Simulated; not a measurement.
# V2Pd4, a composed functional: a self-consistent calculation at fixed positions

Program: an electronic-structure code (development build), plane waves with its own PAW datasets. The cell is a slab in vacuum. It was generated, and needn't be a real material.

## Input

Lengths are in Å, energies in eV and positions fractional. Keys for the starting density, mixing and convergence are left out.

```yaml
crystal:
  lattice:
    - [2.821715, 0.0, 0.0]
    - [1.396815, -4.656902, 0.0]
    - [0.0, 0.0, 22.94440022]
  atoms:
    - { symbol: V, position: [0.829479, 0.285839, 0.46842027], spin: -2.0 }
    - { symbol: V, position: [0.718925, 0.635128, 0.62953924], spin: -2.0 }
    - { symbol: Pd, position: [0.383432, 0.381524, 0.37046076], spin: -1.0 }
    - { symbol: Pd, position: [0.005711, 0.758301, 0.52043495], spin: -1.0 }
    - { symbol: Pd, position: [0.48009, 0.841088, 0.41784184], spin: 1.0 }
    - { symbol: Pd, position: [0.409727, 0.188652, 0.56365778], spin: 1.0 }
kpoints:
  mp_grid: { grid: [7, 4, 1], shift: [0.5, 0.0, 0.0] }
magnetization:
  spin_polarized: true
scf:
  occupations: { method: fermi_dirac }
hamiltonian:
  pseudopotentials: { kind: paw }
  xc: { exchange: { b88: 0.76, slater: 0.24 }, correlation: pbe }
efield:
  axis: 3
  dipole_correction: true
  amplitude: -0.149
basis:
  ecutwfc: 420
```

## Result

- Free energy: -33566.2663 eV per cell, -5594.3777 eV per atom (its zero depends on the PAW datasets)
- Energy extrapolated to zero smearing: -33566.1346 eV per cell
- Valence electrons: 98
- k-points at the start of the run: 15
- Spin: collinear
- Total spin moment of the cell: about -2.7 μB

Electrons near each atom are the smooth valence density's integral over a sphere (radii in Å: V 1.40, Pd 1.40). The spheres may overlap, only waves up to 11 Å⁻¹ are summed, and the values aren't ionic charges. The spin moments are the program's own, from other spheres that don't overlap.

| Atom | Electrons | Spin moment, μB |
|---|---|---|
| V 1 | 12.09 | 0.46 |
| V 2 | 11.71 | -2.61 |
| Pd 3 | 17.19 | 0.01 |
| Pd 4 | 17.38 | 0.00 |
| Pd 5 | 17.27 | 0.01 |
| Pd 6 | 17.35 | 0.04 |

Long-wave Fourier components of the smooth valence density, as the integral over the cell of the density times exp(-iG·r), in electrons:

| h k l | d, Å | Re | Im |
|---|---|---|---|
| 0 0 1 | 22.944 | -83.4 | -5.73 |
| 0 0 2 | 11.472 | 47.8 | 7.77 |
| 0 0 3 | 7.648 | -9.96 | -4.62 |
| 0 0 4 | 5.736 | -13.2 | -2.20 |
| 0 1 0 | 4.657 | -5.72 | 1.12 |
| 0 0 5 | 4.589 | 16.4 | 9.18 |
| 0 1 1 | 4.564 | -3.70 | 0.28 |
| 0 1 -1 | 4.564 | 6.94 | -2.96 |
| 0 1 2 | 4.315 | 12.1 | -0.29 |
| 0 1 -2 | 4.315 | 2.46 | 3.89 |
| 0 1 3 | 3.978 | -11.4 | -0.88 |
| 0 1 -3 | 3.978 | -15.8 | -3.35 |
| 0 0 6 | 3.824 | -6.55 | -13.1 |
| 0 1 4 | 3.615 | 0.70 | 2.07 |

This state isn't known to be the ground state.
